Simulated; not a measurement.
# Ba2Mn4O6, PBE +U: a self-consistent calculation at fixed positions

Program: an electronic-structure code (development build), plane waves with its own PAW datasets. The cell matches entry 2002227 of the Crystallography Open Database, at 1.004 times its volume per atom.

## Input

Lengths are in Å, energies in eV and positions fractional. Keys for the starting density, mixing and convergence are left out.

```yaml
crystal:
  lattice:
    - [0.0, 0.0, 3.55669995]
    - [10.98151135, 0.0, 0.0]
    - [0.0, 4.39080216, 0.0]
  atoms:
    - { symbol: Ba, position: [0.0, 0.5, 0.5] }
    - { symbol: Ba, position: [0.5, 0.0, 0.0] }
    - { symbol: Mn, position: [0.0, 0.1883, 0.5] }
    - { symbol: Mn, position: [0.5, 0.6883, 0.0] }
    - { symbol: Mn, position: [0.0, 0.8117, 0.5] }
    - { symbol: Mn, position: [0.5, 0.3117, 0.0] }
    - { symbol: O, position: [0.0, 0.203, 0.0] }
    - { symbol: O, position: [0.5, 0.703, 0.5] }
    - { symbol: O, position: [0.0, 0.797, 0.0] }
    - { symbol: O, position: [0.5, 0.297, 0.5] }
    - { symbol: O, position: [0.0, 0.0, 0.5] }
    - { symbol: O, position: [0.5, 0.5, 0.0] }
kpoints:
  mp_grid: { grid: [5, 2, 4], shift: [0.0, 0.0, 0.5] }
magnetization:
  spin_polarized: true
scf:
  occupations: { method: fermi_dirac }
hamiltonian:
  pseudopotentials: { kind: paw }
  xc: pbe
  hubbard:
    projectors: all-electron-ortho-atomic
    sites: [{ species: Mn, l: d, u_eff: 5.73 }]
basis:
  ecutwfc: 420
```

## Result

- Free energy: -30900.8339 eV per cell, -2575.0695 eV per atom (its zero depends on the PAW datasets)
- Energy extrapolated to zero smearing: -30900.8339 eV per cell
- Valence electrons: 116
- k-points at the start of the run: 20 (the crystal's symmetry wasn't imposed)
- Spin: collinear
- Total spin moment of the cell: about 0.0 μB

Electrons near each atom are the smooth valence density's integral over a sphere (radii in Å: Ba 1.40, Mn 1.40, O 0.95). The spheres may overlap, only waves up to 11 Å⁻¹ are summed, and the values aren't ionic charges. The spin moments are the program's own, from other spheres that don't overlap.

| Atom | Electrons | Spin moment, μB |
|---|---|---|
| Ba 1 | 7.42 | 0.00 |
| Ba 2 | 7.42 | 0.00 |
| Mn 3 | 14.24 | 4.09 |
| Mn 4 | 14.24 | 4.09 |
| Mn 5 | 14.24 | -4.09 |
| Mn 6 | 14.24 | -4.09 |
| O 7 | 5.69 | -0.01 |
| O 8 | 5.69 | -0.01 |
| O 9 | 5.69 | 0.01 |
| O 10 | 5.69 | 0.01 |
| O 11 | 5.66 | 0.00 |
| O 12 | 5.66 | 0.00 |

Long-wave Fourier components of the smooth valence density, as its integral over the cell times exp(-iG·r), in electrons:

| h k l | d, Å | Re | Im |
|---|---|---|---|
| 0 2 0 | 5.491 | -30.8 | 0.00 |
| 0 1 1 | 4.077 | -11.7 | 0.00 |
| 0 1 -1 | 4.077 | -11.7 | 0.00 |
| 1 1 0 | 3.384 | 23.8 | 0.00 |
| 1 -1 0 | 3.384 | 23.8 | 0.00 |
| 0 3 1 | 2.812 | 20.2 | 0.00 |
| 0 3 -1 | 2.812 | 20.2 | 0.00 |
| 1 0 1 | 2.764 | -36.5 | 0.00 |
| 1 0 -1 | 2.764 | -36.5 | 0.00 |
| 0 4 0 | 2.745 | 21.8 | 0.00 |
| 1 3 0 | 2.551 | -43.5 | 0.00 |
| 1 -3 0 | 2.551 | -43.5 | 0.00 |
| 1 2 1 | 2.469 | 0.86 | 0.00 |
| 1 2 -1 | 2.469 | 0.86 | 0.00 |

This state isn't known to be the ground state.
